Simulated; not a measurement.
# Al2, r2SCAN: a self-consistent calculation at fixed positions

Program: an electronic-structure code (development build), plane waves with its own PAW datasets. The system is an isolated atom, molecule or cluster in a periodic box.

## Input

Lengths are in Å, energies in eV and positions fractional. Keys for the starting density, mixing and convergence are left out.

```yaml
crystal:
  lattice:
    - [11.020349, 0.0, 0.0]
    - [0.0, 12.396623, 0.0]
    - [0.0, 0.0, 12.006775]
  atoms:
    - { symbol: Al, position: [0.254465, 0.087548, 0.296166] }
    - { symbol: Al, position: [0.253466, 0.251292, 0.188342] }
kpoints:
  mp_grid: { grid: [1, 1, 1], shift: [0.0, 0.0, 0.0] }
magnetization:
  spin_polarized: false
scf:
  occupations: { method: fermi_dirac, width: 0.0442 }
  lower_state_search: "off"
hamiltonian:
  pseudopotentials: { kind: paw }
  xc: r2scan
basis:
  ecutwfc: 500
```

## Result

- Free energy: -1074.5671 eV per cell, -537.2836 eV per atom (its zero depends on the PAW datasets)
- Energy extrapolated to zero smearing: -1074.5005 eV per cell
- Valence electrons: 6
- k-points at the start of the run: 1
- Spin: not polarised

Electrons near each atom are the smooth valence density's integral over a sphere (radii in Å: Al 1.40). The spheres may overlap, only waves up to 11 Å⁻¹ are summed, and the values aren't ionic charges.

| Atom | Electrons |
|---|---|
| Al 1 | 1.69 |
| Al 2 | 1.69 |

Long-wave Fourier components of the smooth valence density, as its integral over the cell times exp(-iG·r), in electrons:

| h k l | d, Å | Re | Im |
|---|---|---|---|
| 0 1 0 | 12.397 | 2.31 | -4.17 |
| 0 0 1 | 12.007 | 0.25 | -5.05 |
| 1 0 0 | 11.020 | -0.13 | -5.20 |
| 0 1 1 | 8.625 | -3.98 | -2.47 |
| 0 1 -1 | 8.625 | 3.02 | 1.48 |
| 1 1 0 | 8.236 | -3.67 | -1.92 |
| 1 -1 0 | 8.236 | 3.56 | -2.09 |
| 1 0 1 | 8.119 | -4.39 | -0.10 |
| 1 0 -1 | 8.119 | 4.38 | -0.32 |
| 1 1 1 | 6.792 | -2.06 | 3.52 |
| 1 1 -1 | 6.792 | 1.22 | -2.65 |
| 1 -1 1 | 6.792 | -1.35 | -2.57 |
| 1 -1 -1 | 6.792 | 2.23 | 3.41 |
| 0 2 0 | 6.198 | -1.18 | -1.89 |

This state isn't known to be the ground state.
